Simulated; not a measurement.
# LuN, r2SCAN: a self-consistent calculation at fixed positions

Program: an electronic-structure code (development build), plane waves with its own PAW datasets. The cell is a known structure type with other elements put in, then strained and with its atoms displaced. It was generated, and needn't be a real material.

## Input

Lengths are in Å, energies in eV and positions fractional. Keys for the starting density, mixing and convergence are left out.

```yaml
crystal:
  lattice:
    - [-0.040357, 2.418385, 2.419564]
    - [2.427628, -0.023272, 2.40248]
    - [2.422769, 2.396442, -0.018414]
  atoms:
    - { symbol: Lu, position: [0.48113, 0.464437, 0.59287] }
    - { symbol: "N", position: [0.946004, 0.959993, 0.063882] }
kpoints:
  mp_grid: { grid: [6, 6, 6], shift: [0.0, 0.0, 0.5] }
magnetization:
  spin_polarized: false
scf:
  occupations: { method: fermi_dirac }
  lower_state_search: "off"
hamiltonian:
  pseudopotentials: { kind: paw }
  xc: r2scan
basis:
  ecutwfc: 500
```

## Result

- Free energy: -15132.5416 eV per cell, -7566.2708 eV per atom (its zero depends on the PAW datasets)
- Energy extrapolated to zero smearing: -15132.5415 eV per cell
- Valence electrons: 30
- k-points at the start of the run: 108
- Spin: not polarised

Electrons near each atom are the smooth valence density's integral over a sphere (radii in Å: Lu 1.40, N 1.02). The spheres may overlap, only waves up to 11 Å⁻¹ are summed, and the values aren't ionic charges.

| Atom | Electrons |
|---|---|
| Lu 1 | 23.01 |
| N 2 | 4.88 |

Long-wave Fourier components of the smooth valence density, as the integral over the cell of the density times exp(-iG·r), in electrons:

| h k l | d, Å | Re | Im |
|---|---|---|---|
| 1 0 0 | 2.834 | -13.3 | -0.84 |
| 0 1 0 | 2.808 | -12.9 | -2.84 |
| 0 0 1 | 2.800 | -10.7 | 7.81 |
| 1 1 1 | 2.772 | -12.7 | 4.56 |
| 0 1 1 | 2.445 | 16.9 | -5.72 |
| 1 1 0 | 2.420 | 16.4 | 6.60 |
| 1 0 1 | 2.419 | 16.2 | -6.83 |
| 1 -1 0 | 1.736 | 12.0 | -0.97 |
| 1 0 -1 | 1.733 | 9.19 | 7.85 |
| 0 1 -1 | 1.711 | 8.35 | 8.39 |
| 2 1 1 | 1.710 | 11.6 | -0.55 |
| 1 2 1 | 1.708 | 11.7 | 0.42 |
| 1 1 2 | 1.704 | 8.43 | -7.91 |
| 1 -1 -1 | 1.485 | -6.67 | -3.47 |

This state isn't known to be the ground state.
